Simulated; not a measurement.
# Se2Sc2, a composed functional: a self-consistent calculation at fixed positions

Program: an electronic-structure code (development build), plane waves with its own PAW datasets. The cell is strained, with displaced atoms. It was generated, and needn't be a real material.

## Input

Lengths are in Å, energies in eV and positions fractional. Keys for the starting density, mixing and convergence are left out.

```yaml
crystal:
  lattice:
    - [-2.555917, 5.304277, 2.589865]
    - [2.726686, 0.074458, 2.611718]
    - [2.759997, 2.733604, 0.041148]
  atoms:
    - { symbol: Se, position: [0.262481, 0.764824, 0.454028] }
    - { symbol: Se, position: [0.768702, 0.250955, 0.459558] }
    - { symbol: Sc, position: [0.040204, 0.068306, 0.920251] }
    - { symbol: Sc, position: [0.549514, 0.446361, 0.021499] }
kpoints:
  mp_grid: { grid: [2, 4, 4], shift: [0, 0, 0] }
magnetization:
  spin_polarized: false
scf:
  occupations: { method: fermi_dirac }
hamiltonian:
  pseudopotentials: { kind: paw }
  xc: { exchange: pbesol, correlation: pbesol, exx: { coeff: 0.078 } }
basis:
  ecutwfc: 420
```

## Result

The hybrid ran on the mesh above. Its free energy and density were then corrected to a 3×6×6 mesh, by adding the change that a PBEsol run showed between the two meshes.

- Free energy: -15090.5376 eV per cell, -3772.6344 eV per atom (its zero depends on the PAW datasets)
- Valence electrons: 54
- k-points at the start of the run: 20
- Spin: not polarised

Electrons near each atom are the smooth valence density's integral over a sphere (radii in Å: Se 1.40, Sc 1.40). The spheres may overlap, only waves up to 11 Å⁻¹ are summed, and the values aren't ionic charges.

| Atom | Electrons |
|---|---|
| Se 1 | 15.41 |
| Se 2 | 15.42 |
| Sc 3 | 9.83 |
| Sc 4 | 9.86 |

Long-wave Fourier components of the smooth valence density, as the integral over the cell of the density times exp(-iG·r), in electrons:

| h k l | d, Å | Re | Im |
|---|---|---|---|
| 1 0 0 | 6.019 | 0.72 | 0.47 |
| 0 1 1 | 3.300 | -0.47 | -1.04 |
| 1 0 1 | 3.238 | -0.36 | 4.51 |
| 1 1 1 | 3.138 | -9.28 | -4.74 |
| 0 1 0 | 3.134 | 0.75 | -5.02 |
| 0 0 1 | 3.073 | -9.30 | -3.74 |
| 1 -1 0 | 3.026 | -10.6 | -1.70 |
| 2 0 0 | 3.010 | -10.8 | -2.59 |
| 1 -1 -1 | 2.698 | 29.7 | -11.1 |
| 2 0 1 | 2.672 | 29.8 | -2.44 |
| 1 1 0 | 2.585 | 29.1 | -6.21 |
| 2 1 1 | 2.451 | -0.26 | -0.08 |
| 1 0 -1 | 2.414 | -1.37 | -2.63 |
| 2 -1 0 | 2.413 | 0.68 | 4.09 |

This state isn't known to be the ground state.
